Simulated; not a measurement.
# Ti2Cl4, PBE +U: a self-consistent calculation at fixed positions

Program: an electronic-structure code (development build), plane waves with its own PAW datasets. The cell is a known structure type with other elements put in, at an estimated volume. It was generated, and needn't be a real material.

## Input

Lengths are in Å, energies in eV and positions fractional. Keys for the starting density, mixing and convergence are left out.

```yaml
crystal:
  lattice:
    - [6.13957505, 0.0, 0.0]
    - [0.0, 6.13957505, 0.0]
    - [0.0, 0.0, 4.03585995]
  atoms:
    - { symbol: Ti, position: [0.0, 0.0, 0.0], spin: 1.0 }
    - { symbol: Ti, position: [0.5, 0.5, 0.5], spin: 1.0 }
    - { symbol: Cl, position: [0.304, 0.304, 0.0] }
    - { symbol: Cl, position: [0.696, 0.696, 0.0] }
    - { symbol: Cl, position: [0.804, 0.196, 0.5] }
    - { symbol: Cl, position: [0.196, 0.804, 0.5] }
kpoints:
  mp_grid: { grid: [3, 3, 5], shift: [0.0, 0.0, 0.0] }
magnetization:
  spin_polarized: true
scf:
  occupations: { method: fermi_dirac }
hamiltonian:
  pseudopotentials: { kind: paw }
  xc: pbe
  hubbard:
    sites: [{ species: Ti, l: d, u_eff: 4.7 }]
    projectors: all-electron-ortho-atomic
basis:
  ecutwfc: 420
```

## Result

- Free energy: -9322.3225 eV per cell, -1553.7204 eV per atom (its zero depends on the PAW datasets)
- Energy extrapolated to zero smearing: -9322.3225 eV per cell
- Valence electrons: 52
- k-points at the start of the run: 9
- Spin: collinear
- Total spin moment of the cell: about 4.0 μB

Electrons near each atom are the smooth valence density's integral over a sphere (radii in Å: Ti 1.40, Cl 1.28). The spheres may overlap, only waves up to 11 Å⁻¹ are summed, and the values aren't ionic charges. The spin moments are the program's own, from other spheres that don't overlap.

| Atom | Electrons | Spin moment, μB |
|---|---|---|
| Ti 1 | 10.50 | 1.64 |
| Ti 2 | 10.50 | 1.64 |
| Cl 3 | 6.28 | -0.01 |
| Cl 4 | 6.28 | -0.01 |
| Cl 5 | 6.28 | -0.01 |
| Cl 6 | 6.28 | -0.01 |

Long-wave Fourier components of the smooth valence density, as its integral over the cell times exp(-iG·r), in electrons:

| h k l | d, Å | Re | Im |
|---|---|---|---|
| 1 1 0 | 4.341 | 20.2 | 0.00 |
| 1 -1 0 | 4.341 | 20.2 | 0.00 |
| 0 1 1 | 3.373 | 10.2 | 0.00 |
| 0 1 -1 | 3.373 | 10.2 | 0.00 |
| 1 0 1 | 3.373 | 10.2 | 0.00 |
| 1 0 -1 | 3.373 | 10.2 | 0.00 |
| 0 2 0 | 3.070 | 3.58 | 0.00 |
| 2 0 0 | 3.070 | 3.58 | 0.00 |
| 1 1 1 | 2.956 | -12.3 | 0.00 |
| 1 1 -1 | 2.956 | -12.3 | 0.00 |
| 1 -1 1 | 2.956 | 12.3 | 0.00 |
| 1 -1 -1 | 2.956 | 12.3 | 0.00 |
| 1 2 0 | 2.746 | 7.30 | 0.00 |
| 1 -2 0 | 2.746 | -7.30 | 0.00 |

This state isn't known to be the ground state.
